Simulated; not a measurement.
# Sr2MoFeO5, a composed functional: a self-consistent calculation at fixed positions

Program: an electronic-structure code (development build), plane waves with its own PAW datasets. The cell is a crystal's, with a point defect. It was generated, and needn't be a real material.

## Input

Lengths are in Å, energies in eV and positions fractional. Keys for the starting density, mixing and convergence are left out.

```yaml
crystal:
  lattice:
    - [-0.058576, 5.33133, -0.062805]
    - [5.613262, -0.058576, 0.196148]
    - [2.63818, 2.680936, -3.943659]
  atoms:
    - { symbol: Sr, position: [0.71958, 0.272421, 0.528144] }
    - { symbol: Sr, position: [0.272096, 0.799505, 0.491931] }
    - { symbol: Mo, position: [0.509968, 0.452376, 0.032347] }
    - { symbol: Fe, position: [0.007944, 0.017153, 0.968114] }
    - { symbol: O, position: [0.753371, 0.782535, 0.465107] }
    - { symbol: O, position: [0.261202, 0.249059, 0.023189] }
    - { symbol: O, position: [0.254981, 0.747183, 0.000821] }
    - { symbol: O, position: [0.735063, 0.748873, 0.024302] }
    - { symbol: O, position: [0.750235, 0.235302, 0.998554] }
kpoints:
  mp_grid: { grid: [4, 4, 5], shift: [0.0, 0.5, 0.0] }
magnetization:
  spin_polarized: false
scf:
  occupations: { method: fermi_dirac }
  lower_state_search: "off"
hamiltonian:
  pseudopotentials: { kind: paw }
  xc: { exchange: slater, correlation: lyp }
basis:
  ecutwfc: 420
```

## Result

- Free energy: -18733.4939 eV per cell, -2081.4993 eV per atom (its zero depends on the PAW datasets)
- Energy extrapolated to zero smearing: -18733.4482 eV per cell
- Valence electrons: 80
- k-points at the start of the run: 40
- Spin: not polarised

Electrons near each atom are the smooth valence density's integral over a sphere (radii in Å: Sr 1.40, Mo 1.40, Fe 1.40, O 0.95). The spheres may overlap, only waves up to 11 Å⁻¹ are summed, and the values aren't ionic charges.

| Atom | Electrons |
|---|---|
| Sr 1 | 8.10 |
| Sr 2 | 8.12 |
| Mo 3 | 13.63 |
| Fe 4 | 16.42 |
| O 5 | 5.55 |
| O 6 | 5.75 |
| O 7 | 5.56 |
| O 8 | 5.64 |
| O 9 | 5.78 |

Long-wave Fourier components of the smooth valence density, as its integral over the cell times exp(-iG·r), in electrons:

| h k l | d, Å | Re | Im |
|---|---|---|---|
| 0 1 0 | 4.747 | 6.17 | 0.61 |
| 1 0 1 | 4.481 | 4.09 | -0.46 |
| 0 1 1 | 4.447 | 4.13 | -4.97 |
| 1 0 0 | 4.392 | 0.11 | 5.09 |
| 0 0 1 | 4.002 | 24.9 | -1.19 |
| 1 -1 0 | 3.901 | 15.0 | -3.94 |
| 1 1 1 | 3.823 | 15.9 | 5.62 |
| 1 -1 1 | 2.888 | 21.2 | -1.72 |
| 1 1 0 | 2.809 | 21.5 | -0.57 |
| 0 2 1 | 2.801 | 12.2 | -2.20 |
| 1 1 2 | 2.722 | 20.9 | 0.63 |
| 1 -1 -1 | 2.708 | 20.4 | 1.84 |
| 2 0 1 | 2.665 | 12.5 | 0.79 |
| 0 1 -1 | 2.476 | 1.45 | -9.27 |

This state isn't known to be the ground state.
